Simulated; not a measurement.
# PtNb12, a composed functional: a self-consistent calculation at fixed positions

Program: an electronic-structure code (development build), plane waves with its own PAW datasets. The system is an isolated atom, molecule or cluster in a periodic box.

## Input

Lengths are in Å, energies in eV and positions fractional. Keys for the starting density, mixing and convergence are left out.

```yaml
crystal:
  lattice:
    - [16.570458, 0.0, 0.0]
    - [0.0, 16.14155, 0.0]
    - [0.0, 0.0, 16.296419]
  atoms:
    - { symbol: Pt, position: [0.507883948, 0.507113619, 0.497333064] }
    - { symbol: Nb, position: [0.438886521, 0.350752364, 0.497311689] }
    - { symbol: Nb, position: [0.479438493, 0.589039103, 0.352101954] }
    - { symbol: Nb, position: [0.583744555, 0.357834195, 0.462027226] }
    - { symbol: Nb, position: [0.470712995, 0.433524166, 0.347419086] }
    - { symbol: Nb, position: [0.374421212, 0.48763477, 0.60399055] }
    - { symbol: Nb, position: [0.341673523, 0.507106142, 0.458688278] }
    - { symbol: Nb, position: [0.534651847, 0.556498887, 0.652580914] }
    - { symbol: Nb, position: [0.534626618, 0.410498781, 0.636852635] }
    - { symbol: Nb, position: [0.425194252, 0.648535746, 0.524282284] }
    - { symbol: Nb, position: [0.577580824, 0.649247636, 0.496303138] }
    - { symbol: Nb, position: [0.658326477, 0.510759008, 0.536033581] }
    - { symbol: Nb, position: [0.630814468, 0.513828963, 0.39062269] }
kpoints:
  mp_grid: { grid: [1, 1, 1], shift: [0.0, 0.0, 0.0] }
magnetization:
  spin_polarized: false
scf:
  occupations: { method: gaussian, width: 0.0257 }
  lower_state_search: "off"
hamiltonian:
  pseudopotentials: { kind: paw }
  xc: { exchange: r2scan, correlation: pbesol }
basis:
  ecutwfc: 500
```

## Result

- Free energy: -67367.4320 eV per cell, -5182.1102 eV per atom (its zero depends on the PAW datasets)
- Energy extrapolated to zero smearing: -67367.4312 eV per cell
- Valence electrons: 174
- k-points at the start of the run: 1
- Spin: not polarised

Electrons near each atom are the smooth valence density's integral over a sphere (radii in Å: Pt 1.40, Nb 1.40). The spheres may overlap, only waves up to 11 Å⁻¹ are summed, and the values aren't ionic charges.

| Atom | Electrons |
|---|---|
| Pt 1 | 17.61 |
| Nb 2 | 11.41 |
| Nb 3 | 11.36 |
| Nb 4 | 11.41 |
| Nb 5 | 11.39 |
| Nb 6 | 11.38 |
| Nb 7 | 11.37 |
| Nb 8 | 11.50 |
| Nb 9 | 11.46 |
| Nb 10 | 11.31 |
| Nb 11 | 11.47 |
| Nb 12 | 11.59 |
| Nb 13 | 11.51 |

Long-wave Fourier components of the smooth valence density, as its integral over the cell times exp(-iG·r), in electrons:

| h k l | d, Å | Re | Im |
|---|---|---|---|
| 1 0 0 | 16.570 | -144 | 4.53 |
| 0 0 1 | 16.296 | -143 | -3.18 |
| 0 1 0 | 16.142 | -144 | 1.87 |
| 1 0 1 | 11.619 | 118 | -1.06 |
| 1 0 -1 | 11.619 | 116 | -6.27 |
| 1 1 0 | 11.562 | 117 | -4.72 |
| 1 -1 0 | 11.562 | 118 | -2.76 |
| 0 1 1 | 11.468 | 117 | 0.37 |
| 0 1 -1 | 11.468 | 116 | -4.12 |
| 1 1 1 | 9.430 | -94.8 | 2.16 |
| 1 1 -1 | 9.430 | -92.4 | 5.84 |
| 1 -1 1 | 9.430 | -94.9 | 0.27 |
| 1 -1 -1 | 9.430 | -93.5 | 3.69 |
| 2 0 0 | 8.285 | 78.1 | -6.66 |

This state isn't known to be the ground state.
